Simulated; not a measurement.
# O3NdCl, r2SCAN: a self-consistent calculation at fixed positions

Program: an electronic-structure code (development build), plane waves with its own PAW datasets. The cell is a known structure type with other elements put in, at an estimated volume. It was generated, and needn't be a real material.

## Input

Lengths are in Å, energies in eV and positions fractional. Keys for the starting density, mixing and convergence are left out.

```yaml
crystal:
  lattice:
    - [4.21053, 0.0, 0.0]
    - [0.0, 4.21053, 0.0]
    - [0.0, 0.0, 4.21053]
  atoms:
    - { symbol: O, position: [0.5, 0.5, 0.0] }
    - { symbol: O, position: [0.0, 0.5, 0.5] }
    - { symbol: O, position: [0.5, 0.0, 0.5] }
    - { symbol: Nd, position: [0.0, 0.0, 0.0] }
    - { symbol: Cl, position: [0.5, 0.5, 0.5] }
kpoints:
  mp_grid: { grid: [4, 4, 4], shift: [0.0, 0.0, 0.0] }
magnetization:
  spin_polarized: false
scf:
  occupations: { method: methfessel_paxton, width: 0.0778 }
  lower_state_search: "off"
hamiltonian:
  pseudopotentials: { kind: paw }
  xc: r2scan
basis:
  ecutwfc: 500
```

## Result

- Free energy: -10127.7178 eV per cell, -2025.5436 eV per atom (its zero depends on the PAW datasets)
- Energy extrapolated to zero smearing: -10127.7130 eV per cell
- Valence electrons: 39
- k-points at the start of the run: 10
- Spin: not polarised

Electrons near each atom are the smooth valence density's integral over a sphere (radii in Å: O 0.95, Nd 1.40, Cl 1.28). The spheres may overlap, only waves up to 11 Å⁻¹ are summed, and the values aren't ionic charges.

| Atom | Electrons |
|---|---|
| O 1 | 5.48 |
| O 2 | 5.48 |
| O 3 | 5.48 |
| Nd 4 | 11.23 |
| Cl 5 | 6.12 |

Long-wave Fourier components of the smooth valence density, as its integral over the cell times exp(-iG·r), in electrons:

| h k l | d, Å | Re | Im |
|---|---|---|---|
| 0 0 1 | 4.210 | -0.89 | 0.00 |
| 0 1 0 | 4.210 | -0.89 | 0.00 |
| 1 0 0 | 4.210 | -0.89 | 0.00 |
| 0 1 1 | 2.977 | 5.23 | 0.00 |
| 0 1 -1 | 2.977 | 5.23 | 0.00 |
| 1 0 1 | 2.977 | 5.23 | 0.00 |
| 1 0 -1 | 2.977 | 5.23 | 0.00 |
| 1 1 0 | 2.977 | 5.23 | 0.00 |
| 1 -1 0 | 2.977 | 5.23 | 0.00 |
| 1 1 1 | 2.431 | 13.9 | 0.00 |
| 1 1 -1 | 2.431 | 13.9 | 0.00 |
| 1 -1 1 | 2.431 | 13.9 | 0.00 |
| 1 -1 -1 | 2.431 | 13.9 | 0.00 |
| 0 0 2 | 2.105 | 14.7 | 0.00 |

A later search on this cell and these settings reached a state 27 meV per atom lower, so the state above isn't the ground state.
